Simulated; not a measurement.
# B4Fe4O12, PBE: a self-consistent calculation at fixed positions

Program: an electronic-structure code (development build), plane waves with its own PAW datasets. The cell matches entry 1511131 of the Crystallography Open Database, at 1.047 times its volume per atom.

## Input

Lengths are in Å, energies in eV and positions fractional. Keys for the starting density, mixing and convergence are left out.

```yaml
crystal:
  lattice:
    - [2.34853121, 1.35592394, 4.90521154]
    - [-4.69706243, 2.71184788, 9.81042309]
    - [0.0, -2.71184788, 4.90521154]
  atoms:
    - { symbol: B, position: [0.25, 0.125, 0.25], spin: 0.0 }
    - { symbol: B, position: [0.25, 0.625, 0.25], spin: 0.0 }
    - { symbol: B, position: [0.75, 0.375, 0.75], spin: 0.0 }
    - { symbol: B, position: [0.75, 0.875, 0.75], spin: 0.0 }
    - { symbol: Fe, position: [0.0, 0.0, 0.0], spin: 4.0 }
    - { symbol: Fe, position: [0.0, 0.5, 0.0], spin: 4.0 }
    - { symbol: Fe, position: [0.5, 0.25, 0.5], spin: 4.0 }
    - { symbol: Fe, position: [0.5, 0.75, 0.5], spin: 4.0 }
    - { symbol: O, position: [0.5481, 0.47595, 0.25], spin: 0.0 }
    - { symbol: O, position: [0.5481, 0.97595, 0.25], spin: 0.0 }
    - { symbol: O, position: [0.25, 0.27405, 0.9519], spin: 0.0 }
    - { symbol: O, position: [0.25, 0.77405, 0.9519], spin: 0.0 }
    - { symbol: O, position: [0.9519, 0.125, 0.5481], spin: 0.0 }
    - { symbol: O, position: [0.9519, 0.625, 0.5481], spin: 0.0 }
    - { symbol: O, position: [0.4519, 0.02405, 0.75], spin: 0.0 }
    - { symbol: O, position: [0.4519, 0.52405, 0.75], spin: 0.0 }
    - { symbol: O, position: [0.75, 0.22595, 0.0481], spin: 0.0 }
    - { symbol: O, position: [0.75, 0.72595, 0.0481], spin: 0.0 }
    - { symbol: O, position: [0.0481, 0.375, 0.4519], spin: 0.0 }
    - { symbol: O, position: [0.0481, 0.875, 0.4519], spin: 0.0 }
kpoints:
  mp_grid: { grid: [5, 3, 5], shift: [0.0, 0.5, 0.0] }
magnetization:
  spin_polarized: true
scf:
  occupations: { method: fermi_dirac }
hamiltonian:
  pseudopotentials: { kind: paw }
  xc: pbe
basis:
  ecutwfc: 420
```

## Result

- Free energy: -25360.6494 eV per cell, -1268.0325 eV per atom (its zero depends on the PAW datasets)
- Energy extrapolated to zero smearing: -25360.6392 eV per cell
- Valence electrons: 148
- k-points at the start of the run: 38 (the crystal's symmetry wasn't imposed)
- Spin: collinear
- Total spin moment of the cell: about 0.0 μB

Electrons near each atom are the smooth valence density's integral over a sphere (radii in Å: B 1.15, Fe 1.40, O 0.95). The spheres may overlap, only waves up to 11 Å⁻¹ are summed, and the values aren't ionic charges. The spin moments are the program's own, from other spheres that don't overlap.

| Atom | Electrons | Spin moment, μB |
|---|---|---|
| B 1 | 5.00 | 0.00 |
| B 2 | 5.00 | 0.00 |
| B 3 | 5.00 | 0.00 |
| B 4 | 5.00 | 0.00 |
| Fe 5 | 15.52 | -3.73 |
| Fe 6 | 15.52 | -3.73 |
| Fe 7 | 15.52 | 3.73 |
| Fe 8 | 15.52 | 3.73 |
| O 9 | 5.84 | 0.00 |
| O 10 | 5.84 | 0.00 |
| O 11 | 5.84 | 0.00 |
| O 12 | 5.84 | 0.00 |
| O 13 | 5.84 | 0.00 |
| O 14 | 5.84 | 0.00 |
| O 15 | 5.84 | 0.00 |
| O 16 | 5.84 | 0.00 |
| O 17 | 5.84 | 0.00 |
| O 18 | 5.84 | 0.00 |
| O 19 | 5.84 | 0.00 |
| O 20 | 5.84 | 0.00 |

Long-wave Fourier components of the smooth valence density, as its integral over the cell times exp(-iG·r), in electrons:

| h k l | d, Å | Re | Im |
|---|---|---|---|
| 0 2 1 | 3.560 | 34.7 | 0.00 |
| 1 0 1 | 3.560 | 34.7 | 0.00 |
| 1 2 0 | 3.560 | 34.7 | 0.00 |
| 1 4 1 | 2.728 | 53.0 | 0.00 |
| 2 2 1 | 2.728 | 53.0 | 0.00 |
| 1 2 2 | 2.728 | 53.0 | 0.00 |
| 2 4 2 | 2.453 | -10.1 | 0.00 |
| 1 -2 0 | 2.349 | 20.2 | 0.00 |
| 0 2 -1 | 2.349 | 20.2 | 0.00 |
| 1 0 -1 | 2.349 | 20.2 | 0.00 |
| 0 4 1 | 2.118 | 32.5 | 0.00 |
| 2 0 1 | 2.118 | -32.5 | 0.00 |
| 1 4 0 | 2.118 | -32.5 | 0.00 |
| 0 2 2 | 2.118 | -32.5 | 0.00 |

This state isn't known to be the ground state.
